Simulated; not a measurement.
# Ru4Sb6Ag2Li4, a composed functional: a self-consistent calculation at fixed positions

Program: an electronic-structure code (development build), plane waves with its own PAW datasets. The cell is a stack of two films. It was generated, and needn't be a real material.

## Input

Lengths are in Å, energies in eV and positions fractional. Keys for the starting density, mixing and convergence are left out.

```yaml
crystal:
  lattice:
    - [4.301825, -0.040105, 0.054265]
    - [0.060196, -6.2596, 0.013398]
    - [0.14855, -0.024435, 11.135135]
  atoms:
    - { symbol: Ru, position: [0.840174, 0.945559, 0.337327] }
    - { symbol: Ru, position: [0.325553, 0.417062, 0.108316] }
    - { symbol: Ru, position: [0.849357, 0.433983, 0.400933] }
    - { symbol: Ru, position: [0.342424, 0.937194, 0.148192] }
    - { symbol: Sb, position: [0.837205, 0.139345, 0.042888] }
    - { symbol: Sb, position: [0.354352, 0.217174, 0.280793] }
    - { symbol: Sb, position: [0.829691, 0.631197, 0.202069] }
    - { symbol: Sb, position: [0.349925, 0.738141, 0.444598] }
    - { symbol: Ag, position: [0.18299, 0.987939, 0.627337] }
    - { symbol: Ag, position: [0.696667, 0.481557, 0.85445] }
    - { symbol: Sb, position: [0.670007, 0.23638, 0.623615] }
    - { symbol: Sb, position: [0.171868, 0.723635, 0.864292] }
    - { symbol: Li, position: [0.184776, 0.4868, 0.626572] }
    - { symbol: Li, position: [0.668034, 0.963414, 0.866668] }
    - { symbol: Li, position: [0.662864, 0.737446, 0.619182] }
    - { symbol: Li, position: [0.210173, 0.243801, 0.861766] }
kpoints:
  mp_grid: { grid: [4, 3, 2], shift: [0.0, 0.5, 0.5] }
magnetization:
  spin_polarized: false
scf:
  occupations: { method: fermi_dirac }
  lower_state_search: "off"
hamiltonian:
  pseudopotentials: { kind: paw }
  xc: { exchange: pbe, correlation: pbe }
basis:
  ecutwfc: 420
```

## Result

- Free energy: -78419.7855 eV per cell, -4901.2366 eV per atom (its zero depends on the PAW datasets)
- Energy extrapolated to zero smearing: -78419.6292 eV per cell
- Valence electrons: 204
- k-points at the start of the run: 12
- Spin: not polarised

Electrons near each atom are the smooth valence density's integral over a sphere (radii in Å: Ru 1.40, Sb 1.40, Ag 1.40, Li 1.40). The spheres may overlap, only waves up to 11 Å⁻¹ are summed, and the values aren't ionic charges.

| Atom | Electrons |
|---|---|
| Ru 1 | 15.12 |
| Ru 2 | 15.29 |
| Ru 3 | 15.04 |
| Ru 4 | 15.24 |
| Sb 5 | 13.19 |
| Sb 6 | 13.63 |
| Sb 7 | 13.32 |
| Sb 8 | 13.21 |
| Ag 9 | 18.24 |
| Ag 10 | 18.19 |
| Sb 11 | 13.20 |
| Sb 12 | 13.19 |
| Li 13 | 2.91 |
| Li 14 | 3.02 |
| Li 15 | 2.94 |
| Li 16 | 2.82 |

Long-wave Fourier components of the smooth valence density, as its integral over the cell times exp(-iG·r), in electrons:

| h k l | d, Å | Re | Im |
|---|---|---|---|
| 0 0 1 | 11.132 | -0.27 | -23.7 |
| 0 1 0 | 6.259 | 1.22 | -3.21 |
| 0 0 2 | 5.566 | -11.2 | -2.82 |
| 0 1 1 | 5.465 | -13.8 | -8.44 |
| 0 1 -1 | 5.446 | -11.9 | 0.75 |
| 1 0 0 | 4.300 | -0.50 | 0.62 |
| 0 1 2 | 4.168 | -19.9 | -30.0 |
| 0 1 -2 | 4.151 | 17.4 | 25.4 |
| 1 0 1 | 4.047 | -4.06 | 0.76 |
| 1 0 -1 | 3.977 | -2.33 | -2.19 |
| 0 0 3 | 3.711 | -6.59 | 6.84 |
| 1 1 0 | 3.576 | 20.5 | -13.5 |
| 1 -1 0 | 3.513 | -10.1 | -28.9 |
| 1 0 2 | 3.446 | -23.4 | 8.77 |

This state isn't known to be the ground state.
